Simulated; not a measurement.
# Cl12Ge2Fe2, PBEsol: a self-consistent calculation at fixed positions

Program: an electronic-structure code (development build), plane waves with its own PAW datasets. The cell is a known structure type with other elements put in, then strained and with its atoms displaced. It was generated, and needn't be a real material.

## Input

Lengths are in Å, energies in eV and positions fractional. Keys for the starting density, mixing and convergence are left out.

```yaml
crystal:
  lattice:
    - [3.085813, 5.447799, 0.019715]
    - [-3.123079, 5.469315, -0.010518]
    - [0.056761, 0.009969, 11.828763]
  atoms:
    - { symbol: Cl, position: [0.334499, 0.974097, 0.633448] }
    - { symbol: Cl, position: [0.681359, 0.336908, 0.62663] }
    - { symbol: Cl, position: [0.974895, 0.685163, 0.636544] }
    - { symbol: Cl, position: [0.687479, 0.971616, 0.869945] }
    - { symbol: Cl, position: [0.967255, 0.338439, 0.867972] }
    - { symbol: Cl, position: [0.343288, 0.675707, 0.866616] }
    - { symbol: Cl, position: [0.680935, 0.00126, 0.366569] }
    - { symbol: Cl, position: [0.301252, 0.667186, 0.369562] }
    - { symbol: Cl, position: [0.009984, 0.309742, 0.374051] }
    - { symbol: Cl, position: [0.308859, 0.034464, 0.133413] }
    - { symbol: Cl, position: [0.045605, 0.641514, 0.129007] }
    - { symbol: Cl, position: [0.653005, 0.311824, 0.128201] }
    - { symbol: Ge, position: [0.667285, 0.658254, 0.746858] }
    - { symbol: Ge, position: [0.324815, 0.339194, 0.244925] }
    - { symbol: Fe, position: [0.985989, 0.000432, 0.753394] }
    - { symbol: Fe, position: [0.996026, 0.983151, 0.250949] }
kpoints:
  mp_grid: { grid: [4, 4, 2], shift: [0.5, 0.5, 0.5] }
magnetization:
  spin_polarized: false
scf:
  occupations: { method: fermi_dirac }
  lower_state_search: "off"
hamiltonian:
  pseudopotentials: { kind: paw }
  xc: pbesol
basis:
  ecutwfc: 420
```

## Result

- Free energy: -30143.4603 eV per cell, -1883.9663 eV per atom (its zero depends on the PAW datasets)
- Energy extrapolated to zero smearing: -30143.3708 eV per cell
- Valence electrons: 144
- k-points at the start of the run: 16
- Spin: not polarised

Electrons near each atom are the smooth valence density's integral over a sphere (radii in Å: Cl 1.28, Ge 1.40, Fe 1.40). The spheres may overlap, only waves up to 11 Å⁻¹ are summed, and the values aren't ionic charges.

| Atom | Electrons |
|---|---|
| Cl 1 | 6.12 |
| Cl 2 | 6.11 |
| Cl 3 | 6.13 |
| Cl 4 | 6.13 |
| Cl 5 | 6.13 |
| Cl 6 | 6.12 |
| Cl 7 | 6.11 |
| Cl 8 | 6.12 |
| Cl 9 | 6.08 |
| Cl 10 | 6.14 |
| Cl 11 | 6.17 |
| Cl 12 | 6.12 |
| Ge 13 | 12.79 |
| Ge 14 | 12.81 |
| Fe 15 | 15.27 |
| Fe 16 | 15.29 |

Long-wave Fourier components of the smooth valence density, as its integral over the cell times exp(-iG·r), in electrons:

| h k l | d, Å | Re | Im |
|---|---|---|---|
| 0 0 1 | 11.828 | 0.40 | 0.33 |
| 0 0 2 | 5.914 | -58.6 | -0.38 |
| 1 1 0 | 5.458 | 18.5 | 3.14 |
| 0 1 0 | 5.413 | 16.2 | 1.37 |
| 1 0 0 | 5.381 | 18.9 | 1.32 |
| 1 1 1 | 4.960 | 24.3 | 2.07 |
| 1 1 -1 | 4.953 | -25.0 | 0.50 |
| 0 1 -1 | 4.936 | 21.1 | -0.92 |
| 1 0 1 | 4.915 | -25.8 | -2.10 |
| 0 1 1 | 4.908 | -22.3 | -1.70 |
| 1 0 -1 | 4.881 | 24.2 | -0.14 |
| 1 1 2 | 4.015 | -14.0 | -0.92 |
| 0 1 -2 | 4.008 | -13.0 | -3.96 |
| 1 1 -2 | 4.008 | -15.4 | -4.40 |

This state isn't known to be the ground state.
